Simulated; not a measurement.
# Bi2AsKO4, BLYP: a self-consistent calculation at fixed positions

Program: an electronic-structure code (development build), plane waves with its own PAW datasets. The cell is a known structure type with other elements put in, at an estimated volume. It was generated, and needn't be a real material.

## Input

Lengths are in Å, energies in eV and positions fractional. Keys for the starting density, mixing and convergence are left out.

```yaml
crystal:
  lattice:
    - [-3.154125, 3.154125, 3.783689]
    - [3.154125, -3.154125, 3.783689]
    - [3.154125, 3.154125, -3.783689]
  atoms:
    - { symbol: Bi, position: [0.25, 0.75, 0.5] }
    - { symbol: Bi, position: [0.75, 0.25, 0.5] }
    - { symbol: As, position: [0.0, 0.0, 0.0] }
    - { symbol: K, position: [0.5, 0.5, 0.0] }
    - { symbol: O, position: [0.0315, 0.6965, 0.0] }
    - { symbol: O, position: [0.3035, 0.3035, 0.335] }
    - { symbol: O, position: [0.6965, 0.0315, 0.0] }
    - { symbol: O, position: [0.9685, 0.9685, 0.665] }
kpoints:
  mp_grid: { grid: [4, 4, 4], shift: [0.0, 0.0, 0.0] }
magnetization:
  spin_polarized: false
scf:
  occupations: { method: fermi_dirac }
  lower_state_search: "off"
hamiltonian:
  pseudopotentials: { kind: paw }
  xc: blyp
basis:
  ecutwfc: 420
```

## Result

- Free energy: -33534.8638 eV per cell, -4191.8580 eV per atom (its zero depends on the PAW datasets)
- Energy extrapolated to zero smearing: -33534.8115 eV per cell
- Valence electrons: 78
- k-points at the start of the run: 13
- Spin: not polarised

Electrons near each atom are the smooth valence density's integral over a sphere (radii in Å: Bi 1.40, As 1.40, K 1.40, O 0.95). The spheres may overlap, only waves up to 11 Å⁻¹ are summed, and the values aren't ionic charges.

| Atom | Electrons |
|---|---|
| Bi 1 | 12.67 |
| Bi 2 | 12.67 |
| As 3 | 15.40 |
| K 4 | 7.84 |
| O 5 | 5.65 |
| O 6 | 5.65 |
| O 7 | 5.65 |
| O 8 | 5.65 |

Long-wave Fourier components of the smooth valence density, as its integral over the cell times exp(-iG·r), in electrons:

| h k l | d, Å | Re | Im |
|---|---|---|---|
| 0 1 0 | 4.846 | 12.5 | 0.00 |
| 0 1 -1 | 4.846 | 12.5 | 0.00 |
| 1 0 0 | 4.846 | 12.5 | 0.00 |
| 1 0 -1 | 4.846 | 12.5 | 0.00 |
| 1 -1 0 | 4.461 | 2.05 | 0.00 |
| 0 0 1 | 4.461 | 2.05 | 0.00 |
| 1 1 -1 | 3.784 | -4.66 | 0.00 |
| 1 -1 -1 | 3.154 | 22.7 | 0.00 |
| 1 -1 1 | 3.154 | 22.7 | 0.00 |
| 0 2 -1 | 2.885 | 28.7 | -13.1 |
| 1 1 0 | 2.885 | 28.7 | 13.1 |
| 1 1 -2 | 2.885 | 28.7 | 13.1 |
| 2 0 -1 | 2.885 | 28.7 | -13.1 |
| 0 1 1 | 2.643 | 1.90 | 9.30 |

This state isn't known to be the ground state.
